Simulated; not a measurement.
# Ga2CdO4, PBEsol: a self-consistent calculation at fixed positions

Program: an electronic-structure code (development build), plane waves with its own PAW datasets. The cell is a known structure type with other elements put in, then strained and with its atoms displaced. It was generated, and needn't be a real material.

## Input

Lengths are in Å, energies in eV and positions fractional. Keys for the starting density, mixing and convergence are left out.

```yaml
crystal:
  lattice:
    - [0.015468, 4.825488, -0.009393]
    - [4.826091, 0.015468, 0.004788]
    - [2.416454, 2.428963, -4.363217]
  atoms:
    - { symbol: Ga, position: [0.40628, 0.445678, 0.07377] }
    - { symbol: Ga, position: [0.716982, 0.219508, 0.48648] }
    - { symbol: Cd, position: [0.009589, 0.016432, 0.967478] }
    - { symbol: O, position: [0.463399, 0.400979, 0.736788] }
    - { symbol: O, position: [0.661073, 0.13825, 0.286317] }
    - { symbol: O, position: [0.883648, 0.855709, 0.710569] }
    - { symbol: O, position: [0.14981, 0.617877, 0.274208] }
kpoints:
  mp_grid: { grid: [4, 4, 4], shift: [0.0, 0.0, 0.5] }
magnetization:
  spin_polarized: false
scf:
  occupations: { method: gaussian, width: 0.1312 }
  lower_state_search: "off"
hamiltonian:
  pseudopotentials: { kind: paw }
  xc: pbesol
basis:
  ecutwfc: 420
```

## Result

- Free energy: -17909.5541 eV per cell, -2558.5077 eV per atom (its zero depends on the PAW datasets)
- Energy extrapolated to zero smearing: -17909.5541 eV per cell
- Valence electrons: 70
- k-points at the start of the run: 32
- Spin: not polarised

Electrons near each atom are the smooth valence density's integral over a sphere (radii in Å: Ga 1.40, Cd 1.40, O 0.95). The spheres may overlap, only waves up to 11 Å⁻¹ are summed, and the values aren't ionic charges.

| Atom | Electrons |
|---|---|
| Ga 1 | 12.67 |
| Ga 2 | 14.11 |
| Cd 3 | 18.77 |
| O 4 | 5.61 |
| O 5 | 5.99 |
| O 6 | 5.49 |
| O 7 | 5.60 |

Long-wave Fourier components of the smooth valence density, as the integral over the cell of the density times exp(-iG·r), in electrons:

| h k l | d, Å | Re | Im |
|---|---|---|---|
| 0 0 1 | 4.361 | 10.9 | -2.17 |
| 1 0 1 | 4.229 | 6.03 | -11.6 |
| 0 1 0 | 4.226 | 6.61 | -14.6 |
| 0 1 1 | 4.219 | 0.80 | 11.8 |
| 1 0 0 | 4.215 | 4.34 | 5.94 |
| 1 1 1 | 3.423 | 14.9 | -1.93 |
| 1 -1 0 | 3.401 | 13.7 | 1.83 |
| 1 1 2 | 2.695 | 23.1 | -6.30 |
| 1 1 0 | 2.691 | 29.3 | 23.4 |
| 1 -1 1 | 2.688 | 32.7 | 17.9 |
| 1 -1 -1 | 2.677 | 23.6 | -12.9 |
| 1 0 2 | 2.494 | 1.79 | 11.7 |
| 0 1 -1 | 2.493 | 5.24 | -1.19 |
| 0 1 2 | 2.488 | 10.5 | 0.03 |

This state isn't known to be the ground state.
